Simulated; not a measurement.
# Zr4O12Ba4, PBE +U: a self-consistent calculation at fixed positions

Program: an electronic-structure code (development build), plane waves with its own PAW datasets. The cell is a crystal's, with a point defect. It was generated, and needn't be a real material.

## Input

Lengths are in Å, energies in eV and positions fractional. Keys for the starting density, mixing and convergence are left out.

```yaml
crystal:
  lattice:
    - [4.2369263, 4.2369263, 0.0]
    - [-4.2369263, 4.2369263, 0.0]
    - [0.0, 0.0, 8.47385261]
  atoms:
    - { symbol: Zr, position: [0.0, 0.0, 0.0] }
    - { symbol: Zr, position: [0.0, 0.0, 0.5] }
    - { symbol: Zr, position: [0.5, 0.5, 0.012927202] }
    - { symbol: Zr, position: [0.5, 0.5, 0.487072798] }
    - { symbol: O, position: [0.25, 0.75, 0.0] }
    - { symbol: O, position: [0.25, 0.75, 0.5] }
    - { symbol: O, position: [0.75, 0.25, 0.0] }
    - { symbol: O, position: [0.75, 0.25, 0.5] }
    - { symbol: O, position: [0.25, 0.25, 0.0] }
    - { symbol: O, position: [0.25, 0.25, 0.5] }
    - { symbol: O, position: [0.75, 0.75, 0.0] }
    - { symbol: O, position: [0.75, 0.75, 0.5] }
    - { symbol: O, position: [0.0, 0.0, 0.25] }
    - { symbol: O, position: [0.0, 0.0, 0.75] }
    - { symbol: O, position: [0.5, 0.5, 0.25] }
    - { symbol: O, position: [0.5, 0.5, 0.75], spin: 1.0 }
    - { symbol: Ba, position: [0.5, 0.0, 0.25] }
    - { symbol: Ba, position: [0.5, 0.0, 0.75] }
    - { symbol: Ba, position: [0.0, 0.5, 0.25] }
    - { symbol: Ba, position: [0.0, 0.5, 0.75] }
kpoints:
  mp_grid: { grid: [3, 3, 2], shift: [0.5, 0.5, 0.0] }
magnetization:
  spin_polarized: true
scf:
  occupations: { method: fermi_dirac, width: 0.0638 }
hamiltonian:
  pseudopotentials: { kind: paw }
  xc: pbe
  hubbard:
    projectors: all-electron-ortho-atomic
    sites: [{ species: O, l: p, u_eff: 7.77 }]
basis:
  ecutwfc: 420
total_charge: 1
```

## Result

- Free energy: -47355.3996 eV per cell, -2367.7700 eV per atom (its zero depends on the PAW datasets)
- Energy extrapolated to zero smearing: -47355.3996 eV per cell
- Valence electrons: 159
- k-points at the start of the run: 10 (the crystal's symmetry wasn't imposed)
- Spin: collinear
- Total spin moment of the cell: about 1.0 μB

Electrons near each atom are the smooth valence density's integral over a sphere (radii in Å: Zr 1.40, O 0.95, Ba 1.40). The spheres may overlap, only waves up to 11 Å⁻¹ are summed, and the values aren't ionic charges. The spin moments are the program's own, from other spheres that don't overlap.

| Atom | Electrons | Spin moment, μB |
|---|---|---|
| Zr 1 | 10.10 | 0.00 |
| Zr 2 | 10.10 | 0.00 |
| Zr 3 | 10.16 | -0.01 |
| Zr 4 | 10.16 | -0.01 |
| O 5 | 5.80 | 0.00 |
| O 6 | 5.80 | 0.00 |
| O 7 | 5.80 | 0.00 |
| O 8 | 5.80 | 0.00 |
| O 9 | 5.80 | 0.02 |
| O 10 | 5.80 | 0.02 |
| O 11 | 5.80 | 0.02 |
| O 12 | 5.80 | 0.02 |
| O 13 | 5.80 | 0.00 |
| O 14 | 5.81 | 0.00 |
| O 15 | 5.88 | 0.00 |
| O 16 | 5.53 | 0.83 |
| Ba 17 | 7.32 | 0.00 |
| Ba 18 | 7.31 | 0.00 |
| Ba 19 | 7.32 | 0.00 |
| Ba 20 | 7.31 | 0.00 |

Long-wave Fourier components of the smooth valence density, as its integral over the cell times exp(-iG·r), in electrons:

| h k l | d, Å | Re | Im |
|---|---|---|---|
| 0 0 1 | 8.474 | 0.00 | -1.88 |
| 0 1 0 | 5.992 | 0.33 | 0.00 |
| 1 0 0 | 5.992 | 0.33 | 0.00 |
| 0 1 1 | 4.892 | 0.00 | 1.64 |
| 0 1 -1 | 4.892 | 0.00 | -1.64 |
| 1 0 1 | 4.892 | 0.00 | 1.64 |
| 1 0 -1 | 4.892 | 0.00 | -1.64 |
| 0 0 2 | 4.237 | 31.0 | 0.00 |
| 1 1 0 | 4.237 | 30.5 | 0.00 |
| 1 -1 0 | 4.237 | 30.3 | 0.00 |
| 1 1 1 | 3.790 | 0.00 | -1.33 |
| 1 1 -1 | 3.790 | 0.00 | 1.33 |
| 1 -1 1 | 3.790 | 0.00 | -1.46 |
| 1 -1 -1 | 3.790 | 0.00 | 1.46 |

This state isn't known to be the ground state.
